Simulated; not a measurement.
# SrGeO3, a composed functional: a self-consistent calculation at fixed positions

Program: an electronic-structure code (development build), plane waves with its own PAW datasets. The cell is strained, with displaced atoms. It was generated, and needn't be a real material.

## Input

Lengths are in Å, energies in eV and positions fractional. Keys for the starting density, mixing and convergence are left out.

```yaml
crystal:
  lattice:
    - [3.891528, -0.053245, 0.029735]
    - [-0.053245, 3.860445, 0.065328]
    - [0.029735, 0.065328, 3.800674]
  atoms:
    - { symbol: Sr, position: [0.001241, 0.003233, 0.010155] }
    - { symbol: Ge, position: [0.508737, 0.510291, 0.500328] }
    - { symbol: O, position: [0.996527, 0.503936, 0.492562] }
    - { symbol: O, position: [0.503895, 0.001947, 0.503091] }
    - { symbol: O, position: [0.505677, 0.503823, 0.987838] }
kpoints:
  mp_grid: { grid: [3, 3, 3], shift: [0, 0, 0] }
magnetization:
  spin_polarized: false
scf:
  occupations: { method: fermi_dirac }
hamiltonian:
  pseudopotentials: { kind: paw }
  xc:
    exchange: pbe
    correlation: pbe
    exx: [{ coeff: 0.18, omega: 0.475 }, { coeff: 0.04 }]
basis:
  ecutwfc: 420
```

## Result

The hybrid ran on the mesh above. Its free energy and density were then corrected to a 5×5×5 mesh, by adding the change that a PBE run showed between the two meshes.

- Free energy: -9546.6983 eV per cell, -1909.3397 eV per atom (its zero depends on the PAW datasets)
- Valence electrons: 42
- k-points at the start of the run: 14
- Spin: not polarised

Electrons near each atom are the smooth valence density's integral over a sphere (radii in Å: Sr 1.40, Ge 1.40, O 0.95). The spheres may overlap, only waves up to 11 Å⁻¹ are summed, and the values aren't ionic charges.

| Atom | Electrons |
|---|---|
| Sr 1 | 8.06 |
| Ge 2 | 14.13 |
| O 3 | 5.78 |
| O 4 | 5.79 |
| O 5 | 5.80 |

Long-wave Fourier components of the smooth valence density, as the integral over the cell of the density times exp(-iG·r), in electrons:

| h k l | d, Å | Re | Im |
|---|---|---|---|
| 1 0 0 | 3.890 | -9.74 | 0.97 |
| 0 1 0 | 3.858 | -9.72 | 0.76 |
| 0 0 1 | 3.799 | -9.75 | -0.10 |
| 1 -1 0 | 2.778 | 8.90 | -0.06 |
| 0 1 1 | 2.755 | 8.81 | -0.96 |
| 1 0 1 | 2.740 | 8.79 | -1.48 |
| 1 1 0 | 2.702 | 8.64 | -1.28 |
| 1 0 -1 | 2.696 | 8.70 | 0.32 |
| 0 1 -1 | 2.661 | 8.58 | -0.29 |
| 1 -1 -1 | 2.257 | 5.71 | -0.16 |
| 1 1 1 | 2.239 | 5.66 | 0.73 |
| 1 -1 1 | 2.228 | 5.53 | 0.24 |
| 1 1 -1 | 2.166 | 5.17 | 0.33 |
| 2 0 0 | 1.945 | 18.0 | -1.04 |

This state isn't known to be the ground state.
